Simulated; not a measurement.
# Fe3PO7, PBE: a self-consistent calculation at fixed positions

Program: an electronic-structure code (development build), plane waves with its own PAW datasets. The cell is a slab in vacuum. It was generated, and needn't be a real material.

## Input

Lengths are in Å, energies in eV and positions fractional. Keys for the starting density, mixing and convergence are left out.

```yaml
crystal:
  lattice:
    - [5.281859, 0.0, 0.0]
    - [-1.041544, 5.225549, 0.0]
    - [0.0, 0.0, 16.367849]
  atoms:
    - { symbol: Fe, position: [0.537063, 0.513645, 0.021766] }
    - { symbol: Fe, position: [0.036963, 0.428582, 0.143466] }
    - { symbol: Fe, position: [0.433465, 0.048599, 0.142267] }
    - { symbol: P, position: [0.796996, 0.773844, 0.283332] }
    - { symbol: O, position: [0.186394, 0.193832, 0.049728] }
    - { symbol: O, position: [0.243395, 0.221915, 0.215372] }
    - { symbol: O, position: [0.709499, 0.321102, 0.105989] }
    - { symbol: O, position: [0.324641, 0.695691, 0.098766] }
    - { symbol: O, position: [0.818878, 0.809591, 0.022644] }
    - { symbol: O, position: [0.965935, 0.659456, 0.230981] }
    - { symbol: O, position: [0.662447, 0.964217, 0.227384] }
kpoints:
  mp_grid: { grid: [4, 4, 1], shift: [0.5, 0.0, 0.0] }
magnetization:
  spin_polarized: false
scf:
  occupations: { method: fermi_dirac }
  lower_state_search: "off"
hamiltonian:
  pseudopotentials: { kind: paw }
  xc: pbe
basis:
  ecutwfc: 420
```

## Result

- Free energy: -18156.2714 eV per cell, -1650.5701 eV per atom (its zero depends on the PAW datasets)
- Energy extrapolated to zero smearing: -18155.9689 eV per cell
- Valence electrons: 95
- k-points at the start of the run: 8
- Spin: not polarised

Electrons near each atom are the smooth valence density's integral over a sphere (radii in Å: Fe 1.40, P 1.39, O 0.95). The spheres may overlap, only waves up to 11 Å⁻¹ are summed, and the values aren't ionic charges.

| Atom | Electrons |
|---|---|
| Fe 1 | 15.36 |
| Fe 2 | 15.89 |
| Fe 3 | 15.88 |
| P 4 | 6.74 |
| O 5 | 5.36 |
| O 6 | 5.42 |
| O 7 | 5.58 |
| O 8 | 5.50 |
| O 9 | 5.31 |
| O 10 | 5.92 |
| O 11 | 5.73 |

Long-wave Fourier components of the smooth valence density, as its integral over the cell times exp(-iG·r), in electrons:

| h k l | d, Å | Re | Im |
|---|---|---|---|
| 0 0 1 | 16.368 | 58.2 | -58.9 |
| 0 0 2 | 8.184 | 1.01 | -53.2 |
| 0 0 3 | 5.456 | -13.4 | -17.5 |
| 0 1 0 | 5.226 | -9.34 | -5.07 |
| 1 0 0 | 5.180 | -8.25 | -1.77 |
| 0 1 1 | 4.978 | -16.9 | -6.43 |
| 0 1 -1 | 4.978 | -6.90 | -5.00 |
| 1 0 1 | 4.939 | -14.7 | -4.13 |
| 1 0 -1 | 4.939 | -7.93 | -1.96 |
| 0 1 2 | 4.404 | -26.3 | 5.38 |
| 0 1 -2 | 4.404 | -1.21 | -3.05 |
| 1 0 2 | 4.377 | -23.4 | 6.33 |
| 1 0 -2 | 4.377 | -3.01 | -2.34 |
| 1 -1 0 | 4.101 | 0.24 | -2.93 |

This state isn't known to be the ground state.
